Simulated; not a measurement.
# Pd4Sb4Te4, PBE: a self-consistent calculation at fixed positions

Program: an electronic-structure code (development build), plane waves with its own PAW datasets. The cell is strained, with displaced atoms. It was generated, and needn't be a real material.

## Input

Lengths are in Å, energies in eV and positions fractional. Keys for the starting density, mixing and convergence are left out.

```yaml
crystal:
  lattice:
    - [6.612113, 0.057068, -0.039296]
    - [0.057068, 6.500583, 0.120965]
    - [-0.039296, 0.120965, 6.670592]
  atoms:
    - { symbol: Pd, position: [0.993599, 0.004699, 0.991469] }
    - { symbol: Pd, position: [0.491787, 0.995262, 0.501812] }
    - { symbol: Pd, position: [0.488154, 0.502696, 0.994377] }
    - { symbol: Pd, position: [0.007885, 0.494223, 0.512712] }
    - { symbol: Sb, position: [0.625896, 0.615764, 0.625839] }
    - { symbol: Sb, position: [0.883795, 0.375361, 0.118049] }
    - { symbol: Sb, position: [0.126507, 0.874827, 0.370796] }
    - { symbol: Sb, position: [0.377252, 0.131652, 0.881681] }
    - { symbol: Te, position: [0.366361, 0.379728, 0.373655] }
    - { symbol: Te, position: [0.132578, 0.63097, 0.869498] }
    - { symbol: Te, position: [0.869097, 0.135136, 0.631434] }
    - { symbol: Te, position: [0.620902, 0.868074, 0.126955] }
kpoints:
  mp_grid: { grid: [3, 3, 3], shift: [0.5, 0.0, 0.5] }
magnetization:
  spin_polarized: false
scf:
  occupations: { method: fermi_dirac }
  lower_state_search: "off"
hamiltonian:
  pseudopotentials: { kind: paw }
  xc: pbe
basis:
  ecutwfc: 420
```

## Result

- Free energy: -81753.2545 eV per cell, -6812.7712 eV per atom (its zero depends on the PAW datasets)
- Energy extrapolated to zero smearing: -81753.1777 eV per cell
- Valence electrons: 196
- k-points at the start of the run: 14
- Spin: not polarised

Electrons near each atom are the smooth valence density's integral over a sphere (radii in Å: Pd 1.40, Sb 1.40, Te 1.40). The spheres may overlap, only waves up to 11 Å⁻¹ are summed, and the values aren't ionic charges.

| Atom | Electrons |
|---|---|
| Pd 1 | 17.40 |
| Pd 2 | 17.34 |
| Pd 3 | 17.43 |
| Pd 4 | 17.41 |
| Sb 5 | 13.04 |
| Sb 6 | 13.01 |
| Sb 7 | 13.01 |
| Sb 8 | 13.05 |
| Te 9 | 14.12 |
| Te 10 | 14.15 |
| Te 11 | 14.13 |
| Te 12 | 14.11 |

Long-wave Fourier components of the smooth valence density, as its integral over the cell times exp(-iG·r), in electrons:

| h k l | d, Å | Re | Im |
|---|---|---|---|
| 0 0 1 | 6.667 | 1.10 | 3.30 |
| 1 0 0 | 6.611 | -0.19 | -3.52 |
| 0 1 0 | 6.497 | -1.92 | -0.73 |
| 0 1 1 | 4.741 | 2.46 | -0.33 |
| 1 0 -1 | 4.723 | 1.49 | -2.10 |
| 1 1 0 | 4.675 | 0.76 | 0.92 |
| 1 0 1 | 4.666 | -1.58 | 3.41 |
| 1 -1 0 | 4.593 | -0.91 | 5.87 |
| 0 1 -1 | 4.569 | -0.48 | 3.00 |
| 1 1 1 | 3.860 | 23.6 | 4.65 |
| 1 -1 -1 | 3.845 | 24.5 | 3.76 |
| 1 1 -1 | 3.796 | 24.7 | -1.76 |
| 1 -1 1 | 3.723 | 25.2 | -0.93 |
| 0 0 2 | 3.333 | 49.1 | -0.06 |

This state isn't known to be the ground state.
